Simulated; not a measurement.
# MnCl6, PBE: a self-consistent calculation at fixed positions

Program: an electronic-structure code (development build), plane waves with its own PAW datasets. The cell is a known structure type with other elements put in, then strained and with its atoms displaced. It was generated, and needn't be a real material.

## Input

Lengths are in Å, energies in eV and positions fractional. Keys for the starting density, mixing and convergence are left out.

```yaml
crystal:
  lattice:
    - [3.107233, 5.397291, -0.003094]
    - [-3.122146, 5.405901, 0.004699]
    - [-3.124292, 1.80568, 5.702754]
  atoms:
    - { symbol: Mn, position: [0.981645, 0.030707, 0.987009] }
    - { symbol: Cl, position: [0.4009, 0.811554, 0.246261] }
    - { symbol: Cl, position: [0.794545, 0.172043, 0.247882] }
    - { symbol: Cl, position: [0.051191, 0.557897, 0.238099] }
    - { symbol: Cl, position: [0.606283, 0.151074, 0.751756] }
    - { symbol: Cl, position: [0.216577, 0.852848, 0.742961] }
    - { symbol: Cl, position: [0.910558, 0.484166, 0.766579] }
kpoints:
  mp_grid: { grid: [4, 4, 3], shift: [0.0, 0.0, 0.0] }
magnetization:
  spin_polarized: false
scf:
  occupations: { method: fermi_dirac }
  lower_state_search: "off"
hamiltonian:
  pseudopotentials: { kind: paw }
  xc: pbe
basis:
  ecutwfc: 420
```

## Result

- Free energy: -10376.8176 eV per cell, -1482.4025 eV per atom (its zero depends on the PAW datasets)
- Energy extrapolated to zero smearing: -10376.6012 eV per cell
- Valence electrons: 57
- k-points at the start of the run: 26
- Spin: not polarised

Electrons near each atom are the smooth valence density's integral over a sphere (radii in Å: Mn 1.40, Cl 1.28). The spheres may overlap, only waves up to 11 Å⁻¹ are summed, and the values aren't ionic charges.

| Atom | Electrons |
|---|---|
| Mn 1 | 14.25 |
| Cl 2 | 6.00 |
| Cl 3 | 6.00 |
| Cl 4 | 6.00 |
| Cl 5 | 6.01 |
| Cl 6 | 5.99 |
| Cl 7 | 6.03 |

Long-wave Fourier components of the smooth valence density, as its integral over the cell times exp(-iG·r), in electrons:

| h k l | d, Å | Re | Im |
|---|---|---|---|
| 0 0 1 | 5.699 | 14.2 | 1.03 |
| 0 1 1 | 5.155 | 14.5 | 0.03 |
| 1 1 0 | 5.150 | 16.0 | -1.91 |
| 1 0 0 | 5.138 | 16.4 | 2.72 |
| 1 1 1 | 4.567 | 11.0 | -1.35 |
| 1 0 -1 | 4.563 | 13.5 | 1.60 |
| 0 1 0 | 4.562 | 12.6 | -0.88 |
| 0 1 2 | 3.356 | 11.0 | -1.97 |
| 1 1 -1 | 3.351 | 10.4 | -0.73 |
| 1 0 1 | 3.346 | 10.6 | 1.89 |
| 1 2 1 | 3.121 | -1.88 | -0.92 |
| 1 -1 -1 | 3.115 | -0.06 | 2.18 |
| 2 1 0 | 3.114 | 1.63 | -0.23 |
| 1 0 -2 | 2.890 | 8.60 | -1.29 |

This state isn't known to be the ground state.
